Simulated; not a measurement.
# S3C4Pb2N4, PBEsol: a self-consistent calculation at fixed positions

Program: an electronic-structure code (development build), plane waves with its own PAW datasets. The cell is a crystal's, with a point defect. It was generated, and needn't be a real material.

## Input

Lengths are in Å, energies in eV and positions fractional. Keys for the starting density, mixing and convergence are left out.

```yaml
crystal:
  lattice:
    - [4.890304, 3.358979, -0.001119]
    - [4.86429, -3.320575, -0.000189]
    - [0.345702, 0.002528, -8.232368]
  atoms:
    - { symbol: S, position: [0.239735, 0.332262, 0.819881] }
    - { symbol: S, position: [0.634264, 0.760002, 0.658915] }
    - { symbol: S, position: [0.756526, 0.660893, 0.171753] }
    - { symbol: C, position: [0.517816, 0.253192, 0.888091] }
    - { symbol: C, position: [0.760076, 0.473447, 0.620855] }
    - { symbol: C, position: [0.491955, 0.752996, 0.106424] }
    - { symbol: C, position: [0.268861, 0.53177, 0.403105] }
    - { symbol: Pb, position: [0.11716, 0.874746, 0.751581] }
    - { symbol: Pb, position: [0.881077, 0.107168, 0.256013] }
    - { symbol: "N", position: [0.722579, 0.172846, 0.953246] }
    - { symbol: "N", position: [0.820437, 0.290785, 0.562109] }
    - { symbol: "N", position: [0.308617, 0.819184, 0.048129] }
    - { symbol: "N", position: [0.171916, 0.717751, 0.450566] }
kpoints:
  mp_grid: { grid: [3, 4, 3], shift: [0.0, 0.0, 0.0] }
magnetization:
  spin_polarized: false
scf:
  occupations: { method: fermi_dirac }
  lower_state_search: "off"
hamiltonian:
  pseudopotentials: { kind: paw }
  xc: pbesol
total_charge: 1
basis:
  ecutwfc: 420
```

## Result

- Free energy: -28662.7367 eV per cell, -2204.8259 eV per atom (its zero depends on the PAW datasets)
- Energy extrapolated to zero smearing: -28662.6253 eV per cell
- Valence electrons: 81
- k-points at the start of the run: 19
- Spin: not polarised

Electrons near each atom are the smooth valence density's integral over a sphere (radii in Å: S 1.32, C 1.06, Pb 1.40, N 1.02). The spheres may overlap, only waves up to 11 Å⁻¹ are summed, and the values aren't ionic charges.

| Atom | Electrons |
|---|---|
| S 1 | 5.48 |
| S 2 | 5.57 |
| S 3 | 5.66 |
| C 4 | 4.44 |
| C 5 | 5.04 |
| C 6 | 5.08 |
| C 7 | 4.62 |
| Pb 8 | 11.69 |
| Pb 9 | 11.63 |
| N 10 | 5.03 |
| N 11 | 5.37 |
| N 12 | 5.35 |
| N 13 | 5.41 |

Long-wave Fourier components of the smooth valence density, as its integral over the cell times exp(-iG·r), in electrons:

| h k l | d, Å | Re | Im |
|---|---|---|---|
| 0 0 1 | 8.232 | 1.62 | 5.42 |
| 1 0 0 | 5.530 | 8.62 | 3.96 |
| 0 1 0 | 5.490 | 7.32 | 5.84 |
| 1 1 0 | 4.873 | 24.8 | -2.14 |
| 1 0 1 | 4.642 | 0.64 | -2.55 |
| 0 1 1 | 4.618 | 6.78 | -2.73 |
| 1 0 -1 | 4.540 | -17.9 | 0.41 |
| 0 1 -1 | 4.519 | 8.85 | -1.05 |
| 1 1 1 | 4.273 | -3.23 | -2.30 |
| 1 1 -1 | 4.118 | -1.59 | 2.62 |
| 0 0 2 | 4.116 | -9.62 | -3.34 |
| 1 0 2 | 3.341 | -0.13 | 0.72 |
| 1 -1 0 | 3.340 | -6.34 | 2.68 |
| 0 1 2 | 3.331 | 0.23 | -0.13 |

This state isn't known to be the ground state.
